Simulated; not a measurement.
# OH2, r2SCAN: a self-consistent calculation at fixed positions

Program: an electronic-structure code (development build), plane waves with its own PAW datasets. The system is an isolated atom, molecule or cluster in a periodic box.

## Input

Lengths are in Å, energies in eV and positions fractional. Keys for the starting density, mixing and convergence are left out.

```yaml
crystal:
  lattice:
    - [12.415011, 0.0, 0.0]
    - [0.0, 13.063599, 0.0]
    - [0.0, 0.0, 12.365897]
  atoms:
    - { symbol: O, position: [0.476052813, 0.489713575, 0.525030322] }
    - { symbol: H, position: [0.4730907, 0.550397549, 0.498297349] }
    - { symbol: H, position: [0.5269093, 0.449602451, 0.474969678] }
kpoints:
  mp_grid: { grid: [1, 1, 1], shift: [0.0, 0.0, 0.0] }
magnetization:
  spin_polarized: false
scf:
  occupations: { method: gaussian, width: 0.0167 }
  lower_state_search: "off"
hamiltonian:
  pseudopotentials: { kind: paw }
  xc: r2scan
basis:
  ecutwfc: 500
```

## Result

- Free energy: -599.9313 eV per cell, -199.9771 eV per atom (its zero depends on the PAW datasets)
- Energy extrapolated to zero smearing: -599.9313 eV per cell
- Valence electrons: 8
- k-points at the start of the run: 1
- Spin: not polarised

Electrons near each atom are the smooth valence density's integral over a sphere (radii in Å: O 0.95, H 0.66). The spheres may overlap, only waves up to 11 Å⁻¹ are summed, and the values aren't ionic charges.

| Atom | Electrons |
|---|---|
| O 1 | 6.03 |
| H 2 | 1.39 |
| H 3 | 0.91 |

Long-wave Fourier components of the smooth valence density, as its integral over the cell times exp(-iG·r), in electrons:

| h k l | d, Å | Re | Im |
|---|---|---|---|
| 0 1 0 | 13.064 | -7.77 | -0.43 |
| 1 0 0 | 12.415 | -7.72 | -0.97 |
| 0 0 1 | 12.366 | -7.72 | 0.91 |
| 1 1 0 | 8.999 | 7.48 | 1.36 |
| 1 -1 0 | 8.999 | 7.52 | 0.54 |
| 0 1 1 | 8.980 | 7.54 | -0.48 |
| 0 1 -1 | 8.980 | 7.46 | 1.30 |
| 1 0 1 | 8.761 | 7.60 | 0.06 |
| 1 0 -1 | 8.761 | 7.31 | 1.82 |
| 1 1 1 | 7.276 | -7.41 | -0.46 |
| 1 1 -1 | 7.276 | -7.05 | -2.16 |
| 1 -1 1 | 7.276 | -7.36 | 0.35 |
| 1 -1 -1 | 7.276 | -7.15 | -1.40 |
| 0 2 0 | 6.532 | 7.12 | 0.80 |

This state isn't known to be the ground state.
